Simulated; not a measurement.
# Rh3BTb, r2SCAN +U: a self-consistent calculation at fixed positions

Program: an electronic-structure code (development build), plane waves with its own PAW datasets. The cell matches entry 1511315 of the Crystallography Open Database, at 1.014 times its volume per atom.

## Input

Lengths are in Å, energies in eV and positions fractional. Keys for the starting density, mixing and convergence are left out.

```yaml
crystal:
  lattice:
    - [4.19458512, 0.0, 0.0]
    - [0.0, 4.19458512, 0.0]
    - [0.0, 0.0, 4.19458512]
  atoms:
    - { symbol: Rh, position: [0.0, 0.5, 0.5], spin: 1.0 }
    - { symbol: Rh, position: [0.5, 0.0, 0.5], spin: 1.0 }
    - { symbol: Rh, position: [0.5, 0.5, 0.0], spin: 1.0 }
    - { symbol: B, position: [0.5, 0.5, 0.5], spin: 0.0 }
    - { symbol: Tb, position: [0.0, 0.0, 0.0], spin: 6.0 }
kpoints:
  mp_grid: { grid: [4, 4, 4], shift: [0.0, 0.0, 0.0] }
magnetization:
  spin_polarized: true
scf:
  occupations: { method: fermi_dirac }
hamiltonian:
  pseudopotentials: { kind: paw }
  xc: r2scan
  hubbard:
    projectors: all-electron-ortho-atomic
    sites: [{ species: Tb, l: f, u_eff: 2.2 }]
basis:
  ecutwfc: 500
```

## Result

- Free energy: -29363.3348 eV per cell, -5872.6670 eV per atom (its zero depends on the PAW datasets)
- Energy extrapolated to zero smearing: -29363.2974 eV per cell
- Valence electrons: 73
- k-points at the start of the run: 36 (the crystal's symmetry wasn't imposed)
- Spin: collinear
- Total spin moment of the cell: about 5.9 μB

Electrons near each atom are the smooth valence density's integral over a sphere (radii in Å: Rh 1.40, B 1.15, Tb 1.40). The spheres may overlap, only waves up to 11 Å⁻¹ are summed, and the values aren't ionic charges. The spin moments are the program's own, from other spheres that don't overlap.

| Atom | Electrons | Spin moment, μB |
|---|---|---|
| Rh 1 | 16.50 | -0.07 |
| Rh 2 | 16.50 | -0.07 |
| Rh 3 | 16.50 | -0.07 |
| B 4 | 3.40 | 0.00 |
| Tb 5 | 16.80 | 6.04 |

Eigenvalues of the Hubbard occupation matrices (spin up; spin down):

- Tb 5 4f: 1.00 1.00 1.00 1.00 1.00 1.00 1.00; 0.01 0.01 0.01 0.01 0.01 0.01 0.99

Long-wave Fourier components of the smooth valence density, as its integral over the cell times exp(-iG·r), in electrons:

| h k l | d, Å | Re | Im |
|---|---|---|---|
| 0 0 1 | 4.195 | -1.06 | 0.00 |
| 0 1 0 | 4.195 | -1.06 | 0.00 |
| 1 0 0 | 4.195 | -1.06 | 0.00 |
| 0 1 1 | 2.966 | 2.04 | 0.00 |
| 0 1 -1 | 2.966 | 2.04 | 0.00 |
| 1 0 1 | 2.966 | 2.04 | 0.00 |
| 1 0 -1 | 2.966 | 2.04 | 0.00 |
| 1 1 0 | 2.966 | 2.03 | 0.00 |
| 1 -1 0 | 2.966 | 2.03 | 0.00 |
| 1 1 1 | 2.422 | 34.5 | 0.00 |
| 1 1 -1 | 2.422 | 34.5 | 0.00 |
| 1 -1 1 | 2.422 | 34.5 | 0.00 |
| 1 -1 -1 | 2.422 | 34.5 | 0.00 |
| 0 0 2 | 2.097 | 30.0 | 0.00 |

This state isn't known to be the ground state. An open f shell has many self-consistent states, and a run often ends in a higher one.
